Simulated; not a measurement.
# Sn2W2O8, r2SCAN: a self-consistent calculation at fixed positions

Program: an electronic-structure code (development build), plane waves with its own PAW datasets. The cell is a known structure type with other elements put in, at an estimated volume. It was generated, and needn't be a real material.

## Input

Lengths are in Å, energies in eV and positions fractional. Keys for the starting density, mixing and convergence are left out.

```yaml
crystal:
  lattice:
    - [4.807405, 3.024175, 0.0]
    - [4.807405, -3.024175, 0.0]
    - [0.19237, 0.0, -4.810447]
  atoms:
    - { symbol: Sn, position: [0.259, 0.259, 0.5142] }
    - { symbol: Sn, position: [0.741, 0.741, 0.4858] }
    - { symbol: W, position: [0.7716, 0.2284, 0.0] }
    - { symbol: W, position: [0.2284, 0.7716, 0.0] }
    - { symbol: O, position: [0.3953, 0.9055, 0.6988] }
    - { symbol: O, position: [0.0945, 0.6047, 0.3012] }
    - { symbol: O, position: [0.6047, 0.0945, 0.3012] }
    - { symbol: O, position: [0.9055, 0.3953, 0.6988] }
    - { symbol: O, position: [0.1141, 0.1141, 0.2209] }
    - { symbol: O, position: [0.8859, 0.8859, 0.7791] }
    - { symbol: O, position: [0.4023, 0.4023, 0.8025] }
    - { symbol: O, position: [0.5977, 0.5977, 0.1975] }
kpoints:
  mp_grid: { grid: [4, 4, 4], shift: [0.5, 0.5, 0.0] }
magnetization:
  spin_polarized: false
scf:
  occupations: { method: methfessel_paxton, width: 0.0376 }
  lower_state_search: "off"
hamiltonian:
  pseudopotentials: { kind: paw }
  xc: r2scan
basis:
  ecutwfc: 500
```

## Result

- Free energy: -37421.5911 eV per cell, -3118.4659 eV per atom (its zero depends on the PAW datasets)
- Energy extrapolated to zero smearing: -37421.5910 eV per cell
- Valence electrons: 104
- k-points at the start of the run: 22
- Spin: not polarised

Electrons near each atom are the smooth valence density's integral over a sphere (radii in Å: Sn 1.40, W 1.40, O 0.95). The spheres may overlap, only waves up to 11 Å⁻¹ are summed, and the values aren't ionic charges.

| Atom | Electrons |
|---|---|
| Sn 1 | 12.99 |
| Sn 2 | 12.99 |
| W 3 | 12.60 |
| W 4 | 12.60 |
| O 5 | 5.86 |
| O 6 | 5.86 |
| O 7 | 5.86 |
| O 8 | 5.86 |
| O 9 | 5.79 |
| O 10 | 5.79 |
| O 11 | 5.79 |
| O 12 | 5.79 |

Long-wave Fourier components of the smooth valence density, as its integral over the cell times exp(-iG·r), in electrons:

| h k l | d, Å | Re | Im |
|---|---|---|---|
| 1 0 0 | 5.119 | 1.46 | 0.00 |
| 0 1 0 | 5.119 | 1.46 | 0.00 |
| 0 0 1 | 4.810 | -1.95 | 0.00 |
| 1 1 0 | 4.804 | -2.21 | 0.00 |
| 0 1 1 | 3.543 | 3.12 | 0.00 |
| 1 0 1 | 3.543 | 3.12 | 0.00 |
| 1 1 1 | 3.469 | 36.6 | 0.00 |
| 0 1 -1 | 3.469 | 0.88 | 0.00 |
| 1 0 -1 | 3.469 | 0.88 | 0.00 |
| 1 1 -1 | 3.333 | 37.1 | 0.00 |
| 1 -1 0 | 3.024 | 2.52 | 0.00 |
| 1 2 0 | 2.830 | 1.57 | 0.00 |
| 2 1 0 | 2.830 | 1.57 | 0.00 |
| 1 -1 1 | 2.560 | -16.1 | 0.00 |

This state isn't known to be the ground state.
